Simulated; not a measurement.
# SrFeO2, HSE06: a self-consistent calculation at fixed positions

Program: an electronic-structure code (development build), plane waves with its own PAW datasets. The cell is strained, with displaced atoms. It was generated, and needn't be a real material.

## Input

Lengths are in Å, energies in eV and positions fractional. Keys for the starting density, mixing and convergence are left out.

```yaml
crystal:
  lattice:
    - [3.957801, 0.023823, 0.000325]
    - [0.023823, 3.908893, -0.028635]
    - [0.000283, -0.024931, 3.418128]
  atoms:
    - { symbol: Sr, position: [0.495299, 0.505918, 0.526543] }
    - { symbol: Fe, position: [0.974298, 0.028367, 0.007634], spin: 4.0 }
    - { symbol: O, position: [0.507632, 0.996705, 0.982226] }
    - { symbol: O, position: [0.025433, 0.465334, 0.987847] }
kpoints:
  mp_grid: { grid: [5, 5, 5], shift: [0, 0, 0] }
magnetization:
  spin_polarized: true
scf:
  occupations: { method: gaussian, width: 0.0725 }
hamiltonian:
  pseudopotentials: { kind: paw }
  xc: hse06
basis:
  ecutwfc: 420
```

## Result

- Free energy: -9163.2993 eV per cell, -2290.8248 eV per atom (its zero depends on the PAW datasets)
- Energy extrapolated to zero smearing: -9163.2993 eV per cell
- Valence electrons: 38
- k-points at the start of the run: 63
- Spin: collinear
- Total spin moment of the cell: about 4.0 μB

Electrons near each atom are the smooth valence density's integral over a sphere (radii in Å: Sr 1.40, Fe 1.40, O 0.95). The spheres may overlap, only waves up to 11 Å⁻¹ are summed, and the values aren't ionic charges. The spin moments are the program's own, from other spheres that don't overlap.

| Atom | Electrons | Spin moment, μB |
|---|---|---|
| Sr 1 | 8.16 | -0.01 |
| Fe 2 | 16.30 | 3.15 |
| O 3 | 5.78 | 0.16 |
| O 4 | 5.83 | 0.17 |

Long-wave Fourier components of the smooth valence density, as its integral over the cell times exp(-iG·r), in electrons:

| h k l | d, Å | Re | Im |
|---|---|---|---|
| 1 0 0 | 3.958 | 6.41 | 1.32 |
| 0 1 0 | 3.908 | 6.59 | -3.09 |
| 0 0 1 | 3.418 | 16.5 | 1.26 |
| 1 1 0 | 2.798 | 6.45 | -0.37 |
| 1 -1 0 | 2.764 | 6.07 | 5.85 |
| 0 1 -1 | 2.592 | 14.0 | -1.80 |
| 1 0 1 | 2.587 | 14.0 | 0.05 |
| 1 0 -1 | 2.586 | 13.7 | 2.56 |
| 0 1 1 | 2.554 | 13.7 | -3.66 |
| 1 1 -1 | 2.176 | -0.51 | 0.39 |
| 1 -1 1 | 2.160 | -0.72 | 3.73 |
| 1 1 1 | 2.154 | -0.44 | -0.84 |
| 1 -1 -1 | 2.138 | -0.66 | 4.82 |
| 2 0 0 | 1.979 | 16.1 | 1.58 |

This state isn't known to be the ground state. A hybrid can settle in a wrong state on a partly filled d or f shell, so these values are doubtful.
